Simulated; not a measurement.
# CaMg2As2, PBEsol: a self-consistent calculation at fixed positions

Program: an electronic-structure code (development build), plane waves with its own PAW datasets. The cell is strained, with displaced atoms. It was generated, and needn't be a real material.

## Input

Lengths are in Å, energies in eV and positions fractional. Keys for the starting density, mixing and convergence are left out.

```yaml
crystal:
  lattice:
    - [2.268112, 3.844804, 0.022031]
    - [-2.234853, 3.825601, 0.019187]
    - [0.004673, 0.039095, 7.161029]
  atoms:
    - { symbol: Ca, position: [0.991887, 0.00163, 0.003232] }
    - { symbol: Mg, position: [0.332248, 0.341171, 0.63482] }
    - { symbol: Mg, position: [0.663462, 0.682978, 0.361904] }
    - { symbol: As, position: [0.330322, 0.335792, 0.256473] }
    - { symbol: As, position: [0.659859, 0.665926, 0.750485] }
kpoints:
  mp_grid: { grid: [5, 5, 3], shift: [0.5, 0.5, 0.5] }
magnetization:
  spin_polarized: false
scf:
  occupations: { method: methfessel_paxton, width: 0.2538 }
  lower_state_search: "off"
hamiltonian:
  pseudopotentials: { kind: paw }
  xc: pbesol
basis:
  ecutwfc: 420
```

## Result

- Free energy: -15248.4675 eV per cell, -3049.6935 eV per atom (its zero depends on the PAW datasets)
- Energy extrapolated to zero smearing: -15248.4676 eV per cell
- Valence electrons: 60
- k-points at the start of the run: 38
- Spin: not polarised

Electrons near each atom are the smooth valence density's integral over a sphere (radii in Å: Ca 1.40, Mg 1.40, As 1.40). The spheres may overlap, only waves up to 11 Å⁻¹ are summed, and the values aren't ionic charges.

| Atom | Electrons |
|---|---|
| Ca 1 | 8.38 |
| Mg 2 | 8.95 |
| Mg 3 | 8.95 |
| As 4 | 14.16 |
| As 5 | 14.14 |

Long-wave Fourier components of the smooth valence density, as the integral over the cell of the density times exp(-iG·r), in electrons:

| h k l | d, Å | Re | Im |
|---|---|---|---|
| 0 0 1 | 7.161 | -3.82 | -0.28 |
| 1 0 0 | 3.898 | -13.2 | -0.14 |
| 0 1 0 | 3.869 | -12.7 | 0.55 |
| 1 1 0 | 3.835 | -12.6 | 0.48 |
| 0 0 2 | 3.580 | -18.3 | 0.68 |
| 1 0 1 | 3.433 | 2.13 | 0.38 |
| 1 0 -1 | 3.414 | 20.4 | 1.43 |
| 0 1 1 | 3.410 | 2.00 | -0.63 |
| 0 1 -1 | 3.397 | 20.0 | 0.83 |
| 1 1 1 | 3.396 | 20.9 | 0.44 |
| 1 1 -1 | 3.365 | 1.80 | -1.58 |
| 1 0 2 | 2.645 | 4.55 | -0.43 |
| 0 1 2 | 2.634 | 4.20 | -0.14 |
| 1 1 2 | 2.631 | 25.4 | -0.68 |

This state isn't known to be the ground state.
